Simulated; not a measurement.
# Ce4Ir8Si4, r2SCAN: a self-consistent calculation at fixed positions

Program: an electronic-structure code (development build), plane waves with its own PAW datasets. The cell is strained, with displaced atoms. It was generated, and needn't be a real material.

## Input

Lengths are in Å, energies in eV and positions fractional. Keys for the starting density, mixing and convergence are left out.

```yaml
crystal:
  lattice:
    - [0.001781, 4.186006, -0.019726]
    - [4.177971, 0.001781, -0.002911]
    - [2.102541, 2.179703, -18.146215]
  atoms:
    - { symbol: Ce, position: [0.446266, 0.194497, 0.600971] }
    - { symbol: Ce, position: [0.198975, 0.453947, 0.101906] }
    - { symbol: Ce, position: [0.570296, 0.824415, 0.397358] }
    - { symbol: Ce, position: [0.794046, 0.539134, 0.902088] }
    - { symbol: Ir, position: [0.87618, 0.135596, 0.749179] }
    - { symbol: Ir, position: [0.133827, 0.860198, 0.250772] }
    - { symbol: Ir, position: [0.628102, 0.395071, 0.246808] }
    - { symbol: Ir, position: [0.380903, 0.624905, 0.744699] }
    - { symbol: Ir, position: [0.292603, 0.039383, 0.957641] }
    - { symbol: Ir, position: [0.007658, 0.273583, 0.45614] }
    - { symbol: Ir, position: [0.728313, 0.987443, 0.039967] }
    - { symbol: Ir, position: [0.987087, 0.73656, 0.539392] }
    - { symbol: Si, position: [0.325138, 0.078118, 0.821708] }
    - { symbol: Si, position: [0.090721, 0.352075, 0.321997] }
    - { symbol: Si, position: [0.651321, 0.922367, 0.176225] }
    - { symbol: Si, position: [0.901037, 0.668165, 0.678679] }
kpoints:
  mp_grid: { grid: [4, 4, 1], shift: [0.5, 0.0, 0.5] }
magnetization:
  spin_polarized: false
scf:
  occupations: { method: cold, width: 0.2365 }
  lower_state_search: "off"
hamiltonian:
  pseudopotentials: { kind: paw }
  xc: r2scan
basis:
  ecutwfc: 500
```

## Result

- Free energy: -124520.3727 eV per cell, -7782.5233 eV per atom (its zero depends on the PAW datasets)
- Energy extrapolated to zero smearing: -124520.2940 eV per cell
- Valence electrons: 200
- k-points at the start of the run: 8
- Spin: not polarised

Electrons near each atom are the smooth valence density's integral over a sphere (radii in Å: Ce 1.40, Ir 1.40, Si 1.40). The spheres may overlap, only waves up to 11 Å⁻¹ are summed, and the values aren't ionic charges.

| Atom | Electrons |
|---|---|
| Ce 1 | 9.21 |
| Ce 2 | 9.22 |
| Ce 3 | 9.22 |
| Ce 4 | 9.23 |
| Ir 5 | 16.11 |
| Ir 6 | 16.12 |
| Ir 7 | 16.10 |
| Ir 8 | 16.12 |
| Ir 9 | 16.10 |
| Ir 10 | 16.09 |
| Ir 11 | 16.09 |
| Ir 12 | 16.04 |
| Si 13 | 3.75 |
| Si 14 | 3.86 |
| Si 15 | 3.85 |
| Si 16 | 3.92 |

Long-wave Fourier components of the smooth valence density, as its integral over the cell times exp(-iG·r), in electrons:

| h k l | d, Å | Re | Im |
|---|---|---|---|
| 0 0 1 | 18.134 | -0.16 | -0.52 |
| 0 0 2 | 9.067 | -4.33 | -0.66 |
| 0 0 3 | 6.045 | 1.84 | -0.20 |
| 0 0 4 | 4.534 | 53.0 | 4.37 |
| 1 0 1 | 4.163 | -16.6 | -0.89 |
| 1 0 0 | 4.154 | 12.4 | 1.44 |
| 0 1 1 | 4.151 | 15.7 | -1.19 |
| 0 1 0 | 4.150 | 13.1 | -1.10 |
| 1 0 2 | 3.967 | 14.9 | 2.30 |
| 0 1 2 | 3.950 | 21.5 | -1.81 |
| 0 1 -1 | 3.947 | 13.2 | -4.04 |
| 1 0 -1 | 3.944 | -19.9 | 0.88 |
| 1 0 3 | 3.640 | -11.6 | -2.69 |
| 0 0 5 | 3.627 | -1.10 | 0.90 |

This state isn't known to be the ground state.
